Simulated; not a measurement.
# Fe2I4, a composed functional: a self-consistent calculation at fixed positions

Program: an electronic-structure code (development build), plane waves with its own PAW datasets. The cell is a known structure type with other elements put in, at an estimated volume. It was generated, and needn't be a real material. It carries a charge of -1 e.

## Input

Lengths are in Å, energies in eV and positions fractional. Keys for the starting density, mixing and convergence are left out.

```yaml
crystal:
  lattice:
    - [4.355566, 0.0, 0.0]
    - [0.0, 3.818265, 0.0]
    - [0.0, 0.0, 12.575125]
  atoms:
    - { symbol: Fe, position: [0.0, 0.5, 0.0] }
    - { symbol: Fe, position: [0.5, 0.0, 0.5] }
    - { symbol: I, position: [0.173, 0.0, 0.132] }
    - { symbol: I, position: [0.327, 0.5, 0.632] }
    - { symbol: I, position: [0.673, 0.5, 0.368] }
    - { symbol: I, position: [0.827, 0.0, 0.868] }
kpoints:
  mp_grid: { grid: [4, 5, 2], shift: [0.5, 0.5, 0.0] }
magnetization:
  spin_polarized: false
scf:
  occupations: { method: fermi_dirac }
  lower_state_search: "off"
hamiltonian:
  pseudopotentials: { kind: paw }
  xc:
    exchange: { pbe: { weight: 1.0, kappa: 1.23, mu: 0.2042 } }
    correlation: { pbe: { weight: 1.0, beta: 0.0552 } }
total_charge: -1
basis:
  ecutwfc: 420
```

## Result

- Free energy: -38990.1821 eV per cell, -6498.3637 eV per atom (its zero depends on the PAW datasets)
- Energy extrapolated to zero smearing: -38989.9193 eV per cell
- Valence electrons: 101
- k-points at the start of the run: 12
- Spin: not polarised

Electrons near each atom are the smooth valence density's integral over a sphere (radii in Å: Fe 1.40, I 1.40). The spheres may overlap, only waves up to 11 Å⁻¹ are summed, and the values aren't ionic charges.

| Atom | Electrons |
|---|---|
| Fe 1 | 15.42 |
| Fe 2 | 15.42 |
| I 3 | 15.17 |
| I 4 | 15.17 |
| I 5 | 15.17 |
| I 6 | 15.17 |

Long-wave Fourier components of the smooth valence density, as the integral over the cell of the density times exp(-iG·r), in electrons:

| h k l | d, Å | Re | Im |
|---|---|---|---|
| 0 0 2 | 6.288 | 24.1 | 0.00 |
| 1 0 1 | 4.116 | 42.2 | 0.00 |
| 1 0 -1 | 4.116 | 42.2 | 0.00 |
| 0 1 1 | 3.654 | 6.58 | 0.00 |
| 0 1 -1 | 3.654 | 6.58 | 0.00 |
| 1 0 2 | 3.580 | -40.7 | 0.00 |
| 1 0 -2 | 3.580 | 40.7 | 0.00 |
| 0 0 4 | 3.144 | -18.0 | 0.00 |
| 1 0 3 | 3.020 | 7.94 | 0.00 |
| 1 0 -3 | 3.020 | 7.94 | 0.00 |
| 1 1 0 | 2.871 | -4.27 | 0.00 |
| 1 -1 0 | 2.871 | -4.27 | 0.00 |
| 0 1 3 | 2.823 | -52.5 | 0.00 |
| 0 1 -3 | 2.823 | -52.5 | 0.00 |

This state isn't known to be the ground state. Spin polarisation was switched off, and a magnetic state may lie much lower.
